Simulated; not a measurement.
# SnSe4Cu2Hg, a composed functional: a self-consistent calculation at fixed positions

Program: an electronic-structure code (development build), plane waves with its own PAW datasets. The cell is strained, with displaced atoms. It was generated, and needn't be a real material.

## Input

Lengths are in Å, energies in eV and positions fractional. Keys for the starting density, mixing and convergence are left out.

```yaml
crystal:
  lattice:
    - [-0.029765, 6.06904, -0.013454]
    - [5.953316, -0.029765, 0.025272]
    - [2.937023, 3.032815, -5.897818]
  atoms:
    - { symbol: Sn, position: [0.48601, 0.482068, 0.006666] }
    - { symbol: Se, position: [0.404466, 0.383019, 0.704881] }
    - { symbol: Se, position: [0.592876, 0.078372, 0.300877] }
    - { symbol: Se, position: [0.886277, 0.877182, 0.711419] }
    - { symbol: Se, position: [0.138264, 0.640379, 0.268481] }
    - { symbol: Cu, position: [0.737078, 0.248, 0.504708] }
    - { symbol: Cu, position: [0.216375, 0.739366, 0.51771] }
    - { symbol: Hg, position: [0.950315, 0.975259, 0.03313] }
kpoints:
  mp_grid: { grid: [2, 2, 2], shift: [0, 0, 0] }
magnetization:
  spin_polarized: false
scf:
  occupations: { method: fermi_dirac }
hamiltonian:
  pseudopotentials: { kind: paw }
  xc: { preset: r2scan0, exx: 0.071 }
basis:
  ecutwfc: 500
```

## Result

The hybrid ran on the mesh above. Its free energy and density were then corrected to a 4×4×3 mesh, by adding the change that an r2SCAN run showed between the two meshes.

- Free energy: -55040.4590 eV per cell, -6880.0574 eV per atom (its zero depends on the PAW datasets)
- Valence electrons: 136
- k-points at the start of the run: 8
- Spin: not polarised

Electrons near each atom are the smooth valence density's integral over a sphere (radii in Å: Sn 1.40, Se 1.40, Cu 1.40, Hg 1.40). The spheres may overlap, only waves up to 11 Å⁻¹ are summed, and the values aren't ionic charges.

| Atom | Electrons |
|---|---|
| Sn 1 | 12.05 |
| Se 2 | 15.03 |
| Se 3 | 15.05 |
| Se 4 | 15.06 |
| Se 5 | 15.04 |
| Cu 6 | 18.47 |
| Cu 7 | 18.66 |
| Hg 8 | 18.55 |

Long-wave Fourier components of the smooth valence density, as its integral over the cell times exp(-iG·r), in electrons:

| h k l | d, Å | Re | Im |
|---|---|---|---|
| 0 0 1 | 5.904 | -19.8 | -1.73 |
| 1 0 1 | 5.407 | 3.45 | 1.25 |
| 1 0 0 | 5.388 | 3.48 | 2.83 |
| 0 1 0 | 5.334 | 7.64 | 5.87 |
| 0 1 1 | 5.298 | 6.86 | -3.64 |
| 1 -1 0 | 4.271 | -7.32 | -2.83 |
| 1 1 1 | 4.229 | -8.30 | -2.40 |
| 1 -1 1 | 3.475 | 55.9 | 45.9 |
| 1 -1 -1 | 3.445 | 48.1 | -34.8 |
| 1 1 0 | 3.443 | 51.5 | 58.9 |
| 1 1 2 | 3.433 | 55.5 | -41.4 |
| 1 0 2 | 3.309 | 3.30 | -2.10 |
| 0 1 -1 | 3.296 | 0.86 | 7.12 |
| 1 0 -1 | 3.296 | 6.44 | 2.81 |

This state isn't known to be the ground state.
